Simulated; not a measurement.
# Fe4C4O12, PBE +U: a self-consistent calculation at fixed positions

Program: an electronic-structure code (development build), plane waves with its own PAW datasets. The cell matches entry 9015075 of the Crystallography Open Database, at 1.015 times its volume per atom.

## Input

Lengths are in Å, energies in eV and positions fractional. Keys for the starting density, mixing and convergence are left out.

```yaml
crystal:
  lattice:
    - [0.0, 2.63848587, 9.30480814]
    - [4.57000728, 0.0, 0.0]
    - [0.0, -2.63849592, 4.65240407]
  atoms:
    - { symbol: Fe, position: [0.0, 0.0, 0.0] }
    - { symbol: Fe, position: [0.5, 0.5, 0.0] }
    - { symbol: Fe, position: [0.0, 0.5, 0.5] }
    - { symbol: Fe, position: [0.5, 0.0, 0.5] }
    - { symbol: C, position: [0.25, 0.0, 0.25] }
    - { symbol: C, position: [0.75, 0.5, 0.25] }
    - { symbol: C, position: [0.25, 0.5, 0.75] }
    - { symbol: C, position: [0.75, 0.0, 0.75] }
    - { symbol: O, position: [0.25, 0.2787, 0.25] }
    - { symbol: O, position: [0.75, 0.7787, 0.25] }
    - { symbol: O, position: [0.38935, 0.86065, 0.9713] }
    - { symbol: O, position: [0.88935, 0.36065, 0.9713] }
    - { symbol: O, position: [0.11065, 0.86065, 0.5287] }
    - { symbol: O, position: [0.61065, 0.36065, 0.5287] }
    - { symbol: O, position: [0.25, 0.2213, 0.75] }
    - { symbol: O, position: [0.75, 0.7213, 0.75] }
    - { symbol: O, position: [0.11065, 0.63935, 0.0287] }
    - { symbol: O, position: [0.61065, 0.13935, 0.0287] }
    - { symbol: O, position: [0.38935, 0.63935, 0.4713] }
    - { symbol: O, position: [0.88935, 0.13935, 0.4713] }
kpoints:
  mp_grid: { grid: [3, 4, 5], shift: [0.5, 0.5, 0.0] }
magnetization:
  spin_polarized: true
scf:
  occupations: { method: methfessel_paxton, width: 0.2834 }
hamiltonian:
  pseudopotentials: { kind: paw }
  xc: pbe
  hubbard: { projectors: atomic, sites: [{ species: Fe, l: d, u_eff: 5.53 }] }
basis:
  ecutwfc: 420
```

## Result

- Free energy: -25720.8346 eV per cell, -1286.0417 eV per atom (its zero depends on the PAW datasets)
- Energy extrapolated to zero smearing: -25720.8346 eV per cell
- Valence electrons: 152
- k-points at the start of the run: 30 (the crystal's symmetry wasn't imposed)
- Spin: collinear
- Total spin moment of the cell: about 0.0 μB

Electrons near each atom are the smooth valence density's integral over a sphere (radii in Å: Fe 1.40, C 1.06, O 0.95). The spheres may overlap, only waves up to 11 Å⁻¹ are summed, and the values aren't ionic charges. The spin moments are the program's own, from other spheres that don't overlap.

| Atom | Electrons | Spin moment, μB |
|---|---|---|
| Fe 1 | 15.85 | -3.38 |
| Fe 2 | 15.85 | -3.38 |
| Fe 3 | 15.85 | 3.38 |
| Fe 4 | 15.85 | 3.38 |
| C 5 | 6.14 | 0.00 |
| C 6 | 6.14 | 0.00 |
| C 7 | 6.14 | 0.00 |
| C 8 | 6.14 | 0.00 |
| O 9 | 6.07 | 0.00 |
| O 10 | 6.07 | 0.00 |
| O 11 | 6.07 | 0.00 |
| O 12 | 6.07 | 0.00 |
| O 13 | 6.07 | 0.00 |
| O 14 | 6.07 | 0.00 |
| O 15 | 6.07 | 0.00 |
| O 16 | 6.07 | 0.00 |
| O 17 | 6.07 | 0.00 |
| O 18 | 6.07 | 0.00 |
| O 19 | 6.07 | 0.00 |
| O 20 | 6.07 | 0.00 |

Long-wave Fourier components of the smooth valence density, as its integral over the cell times exp(-iG·r), in electrons:

| h k l | d, Å | Re | Im |
|---|---|---|---|
| 1 1 0 | 3.808 | 0.06 | 0.00 |
| 1 -1 0 | 3.808 | -0.06 | 0.00 |
| 1 1 1 | 3.443 | 26.9 | 0.00 |
| 1 -1 1 | 3.443 | 26.9 | 0.00 |
| 2 0 0 | 3.443 | 26.8 | 0.00 |
| 2 0 2 | 2.617 | 59.1 | 0.00 |
| 3 1 1 | 2.617 | 59.1 | 0.00 |
| 3 -1 1 | 2.617 | 59.1 | 0.00 |
| 4 0 2 | 2.326 | -11.0 | 0.00 |
| 0 2 0 | 2.285 | 24.9 | 0.00 |
| 1 1 -1 | 2.285 | 24.7 | 0.00 |
| 1 -1 -1 | 2.285 | 24.7 | 0.00 |
| 3 1 2 | 2.281 | 0.39 | 0.00 |
| 3 -1 2 | 2.281 | -0.39 | 0.00 |

This state isn't known to be the ground state.
